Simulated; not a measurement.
# ClLuO4Bi2, revPBE with spin-orbit coupling: a self-consistent calculation at fixed positions

Program: an electronic-structure code (development build), plane waves with its own PAW datasets. The cell is strained, with displaced atoms. It was generated, and needn't be a real material.

## Input

Lengths are in Å, energies in eV and positions fractional. Keys for the starting density, mixing and convergence are left out.

```yaml
crystal:
  lattice:
    - [3.886758, 0.006839, 0.002801]
    - [0.006839, 3.913177, 0.000862]
    - [0.006487, 0.001997, 9.027615]
  atoms:
    - { symbol: Cl, position: [0.005289, 0.937079, 0.487842] }
    - { symbol: Lu, position: [0.016239, 0.997164, 0.013488] }
    - { symbol: O, position: [0.497036, 0.015202, 0.852453] }
    - { symbol: O, position: [0.091398, 0.516866, 0.862156] }
    - { symbol: O, position: [0.576587, 0.974712, 0.146659] }
    - { symbol: O, position: [0.992866, 0.502367, 0.14292] }
    - { symbol: Bi, position: [0.536701, 0.540266, 0.732287] }
    - { symbol: Bi, position: [0.473257, 0.47113, 0.284908] }
kpoints:
  mp_grid: { grid: [5, 5, 2], shift: [0.5, 0.0, 0.0] }
magnetization:
  noncollinear: true
  spin_orbit: true
scf:
  occupations: { method: gaussian, width: 0.0972 }
hamiltonian:
  pseudopotentials: { kind: paw_fr }
  xc: revpbe
basis:
  ecutwfc: 420
```

## Result

- Free energy: -43018.1798 eV per cell, -5377.2725 eV per atom (its zero depends on the PAW datasets)
- Energy extrapolated to zero smearing: -43018.1798 eV per cell
- Valence electrons: 86
- k-points at the start of the run: 26
- Spin: spinor wavefunctions, with every site's spin moment under 0.01 μB

Electrons near each atom are the smooth valence density's integral over a sphere (radii in Å: Cl 1.28, Lu 1.40, O 0.95, Bi 1.40). The spheres may overlap, only waves up to 11 Å⁻¹ are summed, and the values aren't ionic charges.

| Atom | Electrons |
|---|---|
| Cl 1 | 6.19 |
| Lu 2 | 23.02 |
| O 3 | 5.67 |
| O 4 | 5.69 |
| O 5 | 5.68 |
| O 6 | 5.67 |
| Bi 7 | 12.82 |
| Bi 8 | 12.63 |

Long-wave Fourier components of the smooth valence density, as its integral over the cell times exp(-iG·r), in electrons:

| h k l | d, Å | Re | Im |
|---|---|---|---|
| 0 0 1 | 9.028 | 27.1 | -2.33 |
| 0 0 2 | 4.514 | 0.18 | -0.43 |
| 0 1 0 | 3.913 | 4.70 | 3.81 |
| 1 0 0 | 3.887 | 4.72 | -1.79 |
| 0 1 1 | 3.591 | 14.4 | -2.45 |
| 0 1 -1 | 3.590 | 20.6 | 1.10 |
| 1 0 1 | 3.572 | 17.9 | -5.15 |
| 1 0 -1 | 3.568 | 17.1 | 1.15 |
| 0 0 3 | 3.009 | 4.26 | -6.08 |
| 0 1 2 | 2.957 | 35.0 | -3.08 |
| 0 1 -2 | 2.956 | 31.9 | 4.79 |
| 1 0 2 | 2.947 | 40.4 | -7.63 |
| 1 0 -2 | 2.943 | 29.6 | 2.34 |
| 1 1 0 | 2.763 | 16.4 | 3.10 |

This state isn't known to be the ground state.
